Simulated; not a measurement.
# Y2Cr2O8, PBE: a self-consistent calculation at fixed positions

Program: an electronic-structure code (development build), plane waves with its own PAW datasets. The cell is strained, with displaced atoms. It was generated, and needn't be a real material.

## Input

Lengths are in Å, energies in eV and positions fractional. Keys for the starting density, mixing and convergence are left out.

```yaml
crystal:
  lattice:
    - [-3.669239, 3.634513, 3.254366]
    - [3.59079, -3.591316, 3.115964]
    - [3.687902, 3.609978, -3.205219]
  atoms:
    - { symbol: "Y", position: [0.998967, 0.992686, 0.995506] }
    - { symbol: "Y", position: [0.734945, 0.228896, 0.49568] }
    - { symbol: Cr, position: [0.502215, 0.497767, 0.991155], spin: 3.0 }
    - { symbol: Cr, position: [0.263376, 0.752918, 0.508204], spin: 3.0 }
    - { symbol: O, position: [0.495767, 0.325401, 0.180007] }
    - { symbol: O, position: [0.075771, 0.399674, 0.321761] }
    - { symbol: O, position: [0.143042, 0.328882, 0.809089] }
    - { symbol: O, position: [0.073288, 0.774645, 0.670259] }
    - { symbol: O, position: [0.252534, 0.92762, 0.315973] }
    - { symbol: O, position: [0.684591, 0.491862, 0.807086] }
    - { symbol: O, position: [0.603369, 0.920539, 0.67898] }
    - { symbol: O, position: [0.652201, 0.839166, 0.177744] }
kpoints:
  mp_grid: { grid: [4, 4, 4], shift: [0.5, 0.0, 0.5] }
magnetization:
  spin_polarized: true
scf:
  occupations: { method: fermi_dirac, width: 0.0732 }
hamiltonian:
  pseudopotentials: { kind: paw }
  xc: pbe
basis:
  ecutwfc: 420
```

## Result

- Free energy: -19003.8028 eV per cell, -1583.6502 eV per atom (its zero depends on the PAW datasets)
- Energy extrapolated to zero smearing: -19003.7394 eV per cell
- Valence electrons: 98
- k-points at the start of the run: 32
- Spin: collinear
- Total spin moment of the cell: about 2.0 μB

Electrons near each atom are the smooth valence density's integral over a sphere (radii in Å: Y 1.40, Cr 1.40, O 0.95). The spheres may overlap, only waves up to 11 Å⁻¹ are summed, and the values aren't ionic charges. The spin moments are the program's own, from other spheres that don't overlap.

| Atom | Electrons | Spin moment, μB |
|---|---|---|
| Y 1 | 8.78 | 0.01 |
| Y 2 | 8.84 | 0.01 |
| Cr 3 | 15.62 | 0.78 |
| Cr 4 | 15.90 | 0.68 |
| O 5 | 5.68 | 0.00 |
| O 6 | 5.70 | 0.00 |
| O 7 | 5.67 | 0.00 |
| O 8 | 5.66 | -0.01 |
| O 9 | 5.69 | 0.00 |
| O 10 | 5.67 | -0.01 |
| O 11 | 5.77 | 0.00 |
| O 12 | 5.73 | 0.01 |

Long-wave Fourier components of the smooth valence density, as its integral over the cell times exp(-iG·r), in electrons:

| h k l | d, Å | Re | Im |
|---|---|---|---|
| 0 0 1 | 5.148 | -0.96 | 1.43 |
| 1 -1 0 | 5.120 | 0.02 | 0.30 |
| 1 0 -1 | 4.852 | -3.69 | 4.51 |
| 1 0 0 | 4.816 | -7.52 | -5.63 |
| 0 1 -1 | 4.751 | -6.11 | -5.00 |
| 0 1 0 | 4.735 | -4.13 | 5.88 |
| 1 -1 -1 | 3.639 | 39.3 | -1.99 |
| 1 -1 1 | 3.622 | 39.7 | -0.18 |
| 1 1 -1 | 3.184 | 0.09 | -1.78 |
| 2 -1 -1 | 2.924 | -12.8 | -12.8 |
| 1 0 -2 | 2.920 | -10.2 | -10.6 |
| 2 -1 0 | 2.912 | -9.27 | 10.1 |
| 1 0 1 | 2.896 | -10.7 | 11.8 |
| 0 1 -2 | 2.893 | -11.3 | 12.6 |

This state isn't known to be the ground state.
